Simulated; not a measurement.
# O8Ir2Hg4, PBE +U: a self-consistent calculation at fixed positions

Program: an electronic-structure code (development build), plane waves with its own PAW datasets. The cell is a known structure type with other elements put in, at an estimated volume. It was generated, and needn't be a real material.

## Input

Lengths are in Å, energies in eV and positions fractional. Keys for the starting density, mixing and convergence are left out.

```yaml
crystal:
  lattice:
    - [-3.246167, 5.209206, 0.0]
    - [3.246167, 0.0, 5.646256]
    - [3.246167, 5.209206, 0.0]
  atoms:
    - { symbol: O, position: [0.2911, 0.084, 0.1729] }
    - { symbol: O, position: [0.7929, 0.084, 0.2431] }
    - { symbol: O, position: [0.2431, 0.416, 0.7929] }
    - { symbol: O, position: [0.1729, 0.416, 0.2911] }
    - { symbol: O, position: [0.7089, 0.916, 0.8271] }
    - { symbol: O, position: [0.2071, 0.916, 0.7569] }
    - { symbol: O, position: [0.7569, 0.584, 0.2071] }
    - { symbol: O, position: [0.8271, 0.584, 0.7089] }
    - { symbol: Ir, position: [0.125, 0.25, 0.125] }
    - { symbol: Ir, position: [0.875, 0.75, 0.875] }
    - { symbol: Hg, position: [0.4472, 0.25, 0.4472] }
    - { symbol: Hg, position: [0.8028, 0.25, 0.8028] }
    - { symbol: Hg, position: [0.5528, 0.75, 0.5528] }
    - { symbol: Hg, position: [0.1972, 0.75, 0.1972] }
kpoints:
  mp_grid: { grid: [4, 3, 4], shift: [0.5, 0.5, 0.5] }
magnetization:
  spin_polarized: false
scf:
  occupations: { method: fermi_dirac }
  lower_state_search: "off"
hamiltonian:
  pseudopotentials: { kind: paw }
  xc: pbe
  hubbard:
    projectors: all-electron-ortho-atomic
    sites: [{ species: Ir, l: d, u_eff: 3.49 }]
basis:
  ecutwfc: 420
```

## Result

- Free energy: -83634.0708 eV per cell, -5973.8622 eV per atom (its zero depends on the PAW datasets)
- Energy extrapolated to zero smearing: -83634.0214 eV per cell
- Valence electrons: 162
- k-points at the start of the run: 16
- Spin: not polarised

Electrons near each atom are the smooth valence density's integral over a sphere (radii in Å: O 0.95, Ir 1.40, Hg 1.40). The spheres may overlap, only waves up to 11 Å⁻¹ are summed, and the values aren't ionic charges.

| Atom | Electrons |
|---|---|
| O 1 | 5.86 |
| O 2 | 5.86 |
| O 3 | 5.86 |
| O 4 | 5.86 |
| O 5 | 5.86 |
| O 6 | 5.86 |
| O 7 | 5.86 |
| O 8 | 5.86 |
| Ir 9 | 18.21 |
| Ir 10 | 18.21 |
| Hg 11 | 18.73 |
| Hg 12 | 18.73 |
| Hg 13 | 18.73 |
| Hg 14 | 18.73 |

Eigenvalues of the Hubbard occupation matrices (for one spin):

- Ir 9 5d: 0.50 0.52 0.53 0.93 0.97
- Ir 10 5d: 0.50 0.52 0.53 0.93 0.97

Long-wave Fourier components of the smooth valence density, as its integral over the cell times exp(-iG·r), in electrons:

| h k l | d, Å | Re | Im |
|---|---|---|---|
| 0 0 1 | 4.952 | 4.16 | 0.00 |
| 0 1 1 | 4.952 | -4.17 | 0.00 |
| 1 0 0 | 4.952 | 4.16 | 0.00 |
| 1 -1 0 | 4.952 | 4.17 | 0.00 |
| 1 -1 1 | 3.829 | -8.21 | 0.00 |
| 1 1 1 | 3.829 | 8.21 | 0.00 |
| 0 1 -1 | 3.108 | 10.9 | 0.00 |
| 0 2 1 | 3.108 | -10.9 | 0.00 |
| 1 1 0 | 3.108 | -10.9 | 0.00 |
| 1 -2 0 | 3.108 | -10.9 | 0.00 |
| 1 0 2 | 2.955 | -50.6 | 0.00 |
| 1 1 2 | 2.955 | -50.6 | 0.00 |
| 2 0 1 | 2.955 | -50.6 | 0.00 |
| 2 -1 1 | 2.955 | 50.6 | 0.00 |

This state isn't known to be the ground state.
